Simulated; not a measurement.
# HgP, a composed functional: a self-consistent calculation at fixed positions

Program: an electronic-structure code (development build), plane waves with its own PAW datasets. The cell is a known structure type with other elements put in, then strained and with its atoms displaced. It was generated, and needn't be a real material.

## Input

Lengths are in Å, energies in eV and positions fractional. Keys for the starting density, mixing and convergence are left out.

```yaml
crystal:
  lattice:
    - [4.095287, -5.6e-05, -0.075929]
    - [-5.6e-05, 4.046729, 0.048064]
    - [-0.075929, 0.048064, 4.247561]
  atoms:
    - { symbol: Hg, position: [0.011558, 0.000176, 0.007196] }
    - { symbol: P, position: [0.497522, 0.501099, 0.488539] }
kpoints:
  mp_grid: { grid: [5, 5, 4], shift: [0.5, 0.0, 0.0] }
magnetization:
  spin_polarized: false
scf:
  occupations: { method: fermi_dirac, width: 0.0607 }
  lower_state_search: "off"
hamiltonian:
  pseudopotentials: { kind: paw }
  xc: { exchange: { pbe: 0.83, slater: 0.17 }, correlation: pbe }
basis:
  ecutwfc: 420
```

## Result

- Free energy: -14492.6997 eV per cell, -7246.3498 eV per atom (its zero depends on the PAW datasets)
- Energy extrapolated to zero smearing: -14492.6822 eV per cell
- Valence electrons: 25
- k-points at the start of the run: 51
- Spin: not polarised

Electrons near each atom are the smooth valence density's integral over a sphere (radii in Å: Hg 1.40, P 1.39). The spheres may overlap, only waves up to 11 Å⁻¹ are summed, and the values aren't ionic charges.

| Atom | Electrons |
|---|---|
| Hg 1 | 18.33 |
| P 2 | 3.67 |

Long-wave Fourier components of the smooth valence density, as its integral over the cell times exp(-iG·r), in electrons:

| h k l | d, Å | Re | Im |
|---|---|---|---|
| 0 0 1 | 4.245 | 12.7 | -0.91 |
| 1 0 0 | 4.093 | 12.5 | -1.15 |
| 0 1 0 | 4.046 | 12.5 | 0.00 |
| 1 0 -1 | 3.002 | 14.1 | -0.43 |
| 0 1 1 | 2.963 | 13.9 | -0.47 |
| 0 1 -1 | 2.895 | 13.5 | 0.42 |
| 1 0 1 | 2.894 | 13.5 | -1.30 |
| 1 1 0 | 2.878 | 13.5 | -0.88 |
| 1 -1 0 | 2.877 | 13.5 | -0.83 |
| 1 -1 -1 | 2.429 | 9.33 | -0.23 |
| 1 1 -1 | 2.392 | 9.20 | -0.23 |
| 1 1 1 | 2.372 | 9.06 | -1.23 |
| 1 -1 1 | 2.336 | 8.93 | -1.20 |
| 0 0 2 | 2.122 | 8.94 | -0.71 |

This state isn't known to be the ground state.
